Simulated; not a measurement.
# In2BiTe4, PBE: a self-consistent calculation at fixed positions

Program: an electronic-structure code (development build), plane waves with its own PAW datasets. The cell is a known structure type with other elements put in, then strained and with its atoms displaced. It was generated, and needn't be a real material.

## Input

Lengths are in Å, energies in eV and positions fractional. Keys for the starting density, mixing and convergence are left out.

```yaml
crystal:
  lattice:
    - [-1.9e-05, 6.21674, 0.007002]
    - [6.208128, -1.9e-05, -0.000588]
    - [3.104642, 3.101361, -6.218525]
  atoms:
    - { symbol: In, position: [0.485751, 0.513396, 0.037551] }
    - { symbol: In, position: [0.721343, 0.229067, 0.531905] }
    - { symbol: Bi, position: [0.019296, 0.973481, 0.03558] }
    - { symbol: Te, position: [0.390747, 0.360407, 0.772575] }
    - { symbol: Te, position: [0.553741, 0.085496, 0.273888] }
    - { symbol: Te, position: [0.869619, 0.872613, 0.74617] }
    - { symbol: Te, position: [0.120011, 0.660175, 0.248747] }
kpoints:
  mp_grid: { grid: [3, 3, 3], shift: [0.5, 0.0, 0.5] }
magnetization:
  spin_polarized: false
scf:
  occupations: { method: fermi_dirac }
  lower_state_search: "off"
hamiltonian:
  pseudopotentials: { kind: paw }
  xc: pbe
basis:
  ecutwfc: 420
```

## Result

- Free energy: -51507.6730 eV per cell, -7358.2390 eV per atom (its zero depends on the PAW datasets)
- Energy extrapolated to zero smearing: -51507.6146 eV per cell
- Valence electrons: 105
- k-points at the start of the run: 14
- Spin: not polarised

Electrons near each atom are the smooth valence density's integral over a sphere (radii in Å: In 1.40, Bi 1.40, Te 1.40). The spheres may overlap, only waves up to 11 Å⁻¹ are summed, and the values aren't ionic charges.

| Atom | Electrons |
|---|---|
| In 1 | 11.63 |
| In 2 | 11.60 |
| Bi 3 | 13.28 |
| Te 4 | 14.30 |
| Te 5 | 14.14 |
| Te 6 | 14.23 |
| Te 7 | 14.57 |

Long-wave Fourier components of the smooth valence density, as its integral over the cell times exp(-iG·r), in electrons:

| h k l | d, Å | Re | Im |
|---|---|---|---|
| 0 0 1 | 6.222 | 11.8 | -3.10 |
| 1 0 0 | 5.566 | -4.80 | 4.70 |
| 1 0 1 | 5.556 | -5.38 | -13.7 |
| 0 1 1 | 5.556 | 4.43 | 9.33 |
| 0 1 0 | 5.555 | 7.76 | -3.99 |
| 1 -1 0 | 4.393 | 10.5 | -9.36 |
| 1 1 1 | 4.393 | 8.51 | -0.19 |
| 1 -1 -1 | 3.591 | 31.4 | -37.3 |
| 1 1 0 | 3.591 | 20.9 | 43.8 |
| 1 1 2 | 3.586 | 25.2 | -50.1 |
| 1 -1 1 | 3.586 | 25.0 | 35.9 |
| 1 0 -1 | 3.454 | 9.21 | -12.4 |
| 0 1 2 | 3.449 | -0.10 | -9.00 |
| 0 1 -1 | 3.449 | -9.12 | 12.2 |

This state isn't known to be the ground state.
